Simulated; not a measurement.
# Er2Rb2Te4Cl, PBE: a self-consistent calculation at fixed positions

Program: an electronic-structure code (development build), plane waves with its own PAW datasets. The cell is a crystal's, with a point defect. It was generated, and needn't be a real material.

## Input

Lengths are in Å, energies in eV and positions fractional. Keys for the starting density, mixing and convergence are left out.

```yaml
crystal:
  lattice:
    - [7.180598, 4.194238, 0.02202]
    - [-2.384769, 4.179059, -0.026183]
    - [0.038253, -2.817433, 8.723152]
  atoms:
    - { symbol: Er, position: [0.990587, 0.963854, 0.992048] }
    - { symbol: Er, position: [0.482169, 0.511176, 0.003087] }
    - { symbol: Rb, position: [0.245057, 0.714014, 0.50045] }
    - { symbol: Rb, position: [0.759541, 0.243676, 0.508267] }
    - { symbol: Te, position: [0.120899, 0.393667, 0.765424] }
    - { symbol: Te, position: [0.625714, 0.89207, 0.771103] }
    - { symbol: Te, position: [0.375141, 0.104946, 0.223602] }
    - { symbol: Te, position: [0.862836, 0.621654, 0.225655] }
    - { symbol: Cl, position: [0.21948, 0.67638, 0.124395] }
kpoints:
  mp_grid: { grid: [3, 4, 2], shift: [0.0, 0.5, 0.0] }
magnetization:
  spin_polarized: false
scf:
  occupations: { method: fermi_dirac, width: 0.0884 }
  lower_state_search: "off"
hamiltonian:
  pseudopotentials: { kind: paw }
  xc: pbe
basis:
  ecutwfc: 420
```

## Result

- Free energy: -59714.4400 eV per cell, -6634.9378 eV per atom (its zero depends on the PAW datasets)
- Energy extrapolated to zero smearing: -59713.9030 eV per cell
- Valence electrons: 133
- k-points at the start of the run: 12
- Spin: not polarised

Electrons near each atom are the smooth valence density's integral over a sphere (radii in Å: Er 1.40, Rb 1.40, Te 1.40, Cl 1.28). The spheres may overlap, only waves up to 11 Å⁻¹ are summed, and the values aren't ionic charges.

| Atom | Electrons |
|---|---|
| Er 1 | 19.83 |
| Er 2 | 19.85 |
| Rb 3 | 7.47 |
| Rb 4 | 7.47 |
| Te 5 | 14.13 |
| Te 6 | 14.10 |
| Te 7 | 14.20 |
| Te 8 | 14.10 |
| Cl 9 | 6.38 |

Long-wave Fourier components of the smooth valence density, as its integral over the cell times exp(-iG·r), in electrons:

| h k l | d, Å | Re | Im |
|---|---|---|---|
| 0 0 1 | 8.713 | 37.9 | -3.07 |
| 1 0 0 | 8.219 | 1.59 | -6.03 |
| 1 0 -1 | 6.491 | 3.57 | -6.32 |
| 1 0 1 | 5.571 | -4.08 | -3.06 |
| 0 1 -1 | 4.651 | -4.78 | 7.13 |
| 0 1 0 | 4.625 | -3.14 | 10.9 |
| 0 0 2 | 4.357 | -0.32 | -6.62 |
| 1 1 -1 | 4.135 | 21.6 | 8.23 |
| 1 0 -2 | 4.117 | 5.51 | -3.18 |
| 2 0 0 | 4.109 | 16.4 | 4.14 |
| 1 -1 0 | 4.087 | 13.9 | 3.25 |
| 1 1 0 | 3.976 | 1.30 | 9.42 |
| 1 -1 1 | 3.966 | -4.10 | -0.18 |
| 2 0 -1 | 3.956 | -3.61 | -0.29 |

This state isn't known to be the ground state.
